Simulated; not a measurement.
# FeF6Rb2K, r2SCAN: a self-consistent calculation at fixed positions

Program: an electronic-structure code (development build), plane waves with its own PAW datasets. The cell matches entry 1518173 of the Crystallography Open Database, at 1.022 times its volume per atom.

## Input

Lengths are in Å, energies in eV and positions fractional. Keys for the starting density, mixing and convergence are left out.

```yaml
crystal:
  lattice:
    - [0.0, 4.466451, 4.466451]
    - [4.466451, 0.0, 4.466451]
    - [4.466451, 4.466451, 0.0]
  atoms:
    - { symbol: Fe, position: [0.0, 0.0, 0.0] }
    - { symbol: F, position: [0.7843, 0.2157, 0.2157] }
    - { symbol: F, position: [0.2157, 0.7843, 0.2157] }
    - { symbol: F, position: [0.2157, 0.7843, 0.7843] }
    - { symbol: F, position: [0.7843, 0.2157, 0.7843] }
    - { symbol: F, position: [0.2157, 0.2157, 0.7843] }
    - { symbol: F, position: [0.7843, 0.7843, 0.2157] }
    - { symbol: Rb, position: [0.25, 0.25, 0.25] }
    - { symbol: Rb, position: [0.75, 0.75, 0.75] }
    - { symbol: K, position: [0.5, 0.5, 0.5] }
kpoints:
  mp_grid: { grid: [4, 4, 4], shift: [0.0, 0.0, 0.0] }
magnetization:
  spin_polarized: false
scf:
  occupations: { method: fermi_dirac, width: 0.0442 }
  lower_state_search: "off"
hamiltonian:
  pseudopotentials: { kind: paw }
  xc: r2scan
basis:
  ecutwfc: 500
```

## Result

- Free energy: -17452.4836 eV per cell, -1745.2484 eV per atom (its zero depends on the PAW datasets)
- Energy extrapolated to zero smearing: -17452.4257 eV per cell
- Valence electrons: 85
- k-points at the start of the run: 8
- Spin: not polarised

Electrons near each atom are the smooth valence density's integral over a sphere (radii in Å: Fe 1.40, F 0.96, Rb 1.40, K 1.40). The spheres may overlap, only waves up to 11 Å⁻¹ are summed, and the values aren't ionic charges.

| Atom | Electrons |
|---|---|
| Fe 1 | 16.31 |
| F 2 | 6.72 |
| F 3 | 6.72 |
| F 4 | 6.72 |
| F 5 | 6.72 |
| F 6 | 6.72 |
| F 7 | 6.72 |
| Rb 8 | 7.43 |
| Rb 9 | 7.43 |
| K 10 | 7.91 |

Long-wave Fourier components of the smooth valence density, as its integral over the cell times exp(-iG·r), in electrons:

| h k l | d, Å | Re | Im |
|---|---|---|---|
| 0 0 1 | 5.157 | 15.1 | 0.00 |
| 0 1 0 | 5.157 | 15.1 | 0.00 |
| 1 0 0 | 5.157 | 15.1 | 0.00 |
| 1 1 1 | 5.157 | 15.1 | 0.00 |
| 0 1 1 | 4.466 | 21.7 | 0.00 |
| 1 0 1 | 4.466 | 21.7 | 0.00 |
| 1 1 0 | 4.466 | 21.7 | 0.00 |
| 1 2 1 | 3.158 | 16.4 | 0.00 |
| 2 1 1 | 3.158 | 16.4 | 0.00 |
| 0 1 -1 | 3.158 | 16.4 | 0.00 |
| 1 0 -1 | 3.158 | 16.4 | 0.00 |
| 1 1 2 | 3.158 | 16.4 | 0.00 |
| 1 -1 0 | 3.158 | 16.4 | 0.00 |
| 0 1 2 | 2.693 | 4.13 | 0.00 |

This state isn't known to be the ground state.
